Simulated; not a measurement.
# O4Ag2Ga2, a composed functional: a self-consistent calculation at fixed positions

Program: an electronic-structure code (development build), plane waves with its own PAW datasets. The cell is strained, with displaced atoms. It was generated, and needn't be a real material.

## Input

Lengths are in Å, energies in eV and positions fractional. Keys for the starting density, mixing and convergence are left out.

```yaml
crystal:
  lattice:
    - [3.081359, -0.032232, 0.031332]
    - [-1.568594, 2.700222, -0.057332]
    - [0.12788, -0.196364, 12.672835]
  atoms:
    - { symbol: O, position: [0.340217, 0.654399, 0.081724] }
    - { symbol: O, position: [0.583309, 0.347723, 0.584898] }
    - { symbol: O, position: [0.345709, 0.678724, 0.428773] }
    - { symbol: O, position: [0.661997, 0.333652, 0.907391] }
    - { symbol: Ag, position: [0.269341, 0.623729, 0.255162] }
    - { symbol: Ag, position: [0.648973, 0.367362, 0.73654] }
    - { symbol: Ga, position: [0.036649, 0.983871, 0.981847] }
    - { symbol: Ga, position: [0.986597, 0.926657, 0.504264] }
kpoints:
  mp_grid: { grid: [4, 4, 1], shift: [0, 0, 0] }
magnetization:
  spin_polarized: false
scf:
  occupations: { method: fermi_dirac }
hamiltonian:
  pseudopotentials: { kind: paw }
  xc: { exchange: pbe, correlation: pbe, exx: { coeff: 0.305 } }
basis:
  ecutwfc: 420
```

## Result

The hybrid ran on the mesh above. Its free energy and density were then corrected to a 7×7×2 mesh, by adding the change that a PBE run showed between the two meshes.

- Free energy: -25022.7615 eV per cell, -3127.8452 eV per atom (its zero depends on the PAW datasets)
- Valence electrons: 88
- k-points at the start of the run: 10
- Spin: not polarised

Electrons near each atom are the smooth valence density's integral over a sphere (radii in Å: O 0.95, Ag 1.40, Ga 1.40). The spheres may overlap, only waves up to 11 Å⁻¹ are summed, and the values aren't ionic charges.

| Atom | Electrons |
|---|---|
| O 1 | 5.62 |
| O 2 | 5.82 |
| O 3 | 5.75 |
| O 4 | 5.74 |
| Ag 5 | 17.95 |
| Ag 6 | 18.24 |
| Ga 7 | 12.35 |
| Ga 8 | 12.88 |

Long-wave Fourier components of the smooth valence density, as the integral over the cell of the density times exp(-iG·r), in electrons:

| h k l | d, Å | Re | Im |
|---|---|---|---|
| 0 0 1 | 12.666 | -2.55 | 2.49 |
| 0 0 2 | 6.333 | 0.50 | -0.04 |
| 0 0 3 | 4.222 | 2.93 | 4.65 |
| 0 0 4 | 3.167 | 34.0 | 5.54 |
| 1 -1 0 | 2.695 | 1.18 | -8.43 |
| 0 1 0 | 2.683 | -8.72 | 4.33 |
| 1 -1 1 | 2.654 | 27.2 | 8.25 |
| 1 0 0 | 2.648 | -1.98 | -4.67 |
| 0 1 -1 | 2.641 | -21.6 | -4.12 |
| 1 -1 -1 | 2.619 | -28.8 | -5.04 |
| 0 1 1 | 2.608 | 24.5 | -1.72 |
| 1 0 1 | 2.593 | -24.2 | -6.81 |
| 1 0 -1 | 2.591 | 27.8 | 3.27 |
| 0 0 5 | 2.533 | -8.86 | 2.18 |

This state isn't known to be the ground state.
